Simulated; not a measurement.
# Sb2Ag2Ba, a composed functional: a self-consistent calculation at fixed positions

Program: an electronic-structure code (development build), plane waves with its own PAW datasets. The cell is a known structure type with other elements put in, then strained and with its atoms displaced. It was generated, and needn't be a real material.

## Input

Lengths are in Å, energies in eV and positions fractional. Keys for the starting density, mixing and convergence are left out.

```yaml
crystal:
  lattice:
    - [-0.022967, 4.952183, -0.012039]
    - [4.988283, -0.022967, -0.017313]
    - [2.502863, 2.478657, -5.813887]
  atoms:
    - { symbol: Sb, position: [0.361912, 0.377918, 0.244422] }
    - { symbol: Sb, position: [0.60419, 0.611254, 0.766552] }
    - { symbol: Ag, position: [0.730325, 0.26227, 0.502165] }
    - { symbol: Ag, position: [0.238651, 0.75372, 0.498241] }
    - { symbol: Ba, position: [0.002111, 0.98658, 0.994084] }
kpoints:
  mp_grid: { grid: [4, 4, 3], shift: [0.0, 0.0, 0.0] }
magnetization:
  spin_polarized: false
scf:
  occupations: { method: fermi_dirac }
  lower_state_search: "off"
hamiltonian:
  pseudopotentials: { kind: paw }
  xc: { exchange: r2scan, correlation: pbesol }
basis:
  ecutwfc: 500
```

## Result

- Free energy: -34219.1231 eV per cell, -6843.8246 eV per atom (its zero depends on the PAW datasets)
- Energy extrapolated to zero smearing: -34219.1027 eV per cell
- Valence electrons: 78
- k-points at the start of the run: 26
- Spin: not polarised

Electrons near each atom are the smooth valence density's integral over a sphere (radii in Å: Sb 1.40, Ag 1.40, Ba 1.40). The spheres may overlap, only waves up to 11 Å⁻¹ are summed, and the values aren't ionic charges.

| Atom | Electrons |
|---|---|
| Sb 1 | 13.17 |
| Sb 2 | 13.17 |
| Ag 3 | 18.02 |
| Ag 4 | 18.01 |
| Ba 5 | 7.33 |

Long-wave Fourier components of the smooth valence density, as its integral over the cell times exp(-iG·r), in electrons:

| h k l | d, Å | Re | Im |
|---|---|---|---|
| 0 0 1 | 5.799 | -24.9 | 0.25 |
| 0 1 1 | 4.594 | -9.73 | 0.67 |
| 0 1 0 | 4.571 | -12.3 | -0.04 |
| 1 0 1 | 4.562 | -10.9 | -1.07 |
| 1 0 0 | 4.546 | -11.7 | -1.96 |
| 1 -1 0 | 3.531 | -3.44 | -3.12 |
| 1 1 1 | 3.498 | -3.87 | 1.29 |
| 0 1 2 | 3.066 | 13.9 | 0.21 |
| 1 0 2 | 3.055 | 14.7 | 0.63 |
| 0 1 -1 | 3.045 | 15.0 | 0.91 |
| 1 0 -1 | 3.040 | 15.9 | 1.54 |
| 1 -1 -1 | 3.018 | 29.3 | 3.40 |
| 1 -1 1 | 3.014 | 30.3 | 3.58 |
| 1 1 2 | 3.006 | 29.8 | 1.70 |

This state isn't known to be the ground state.
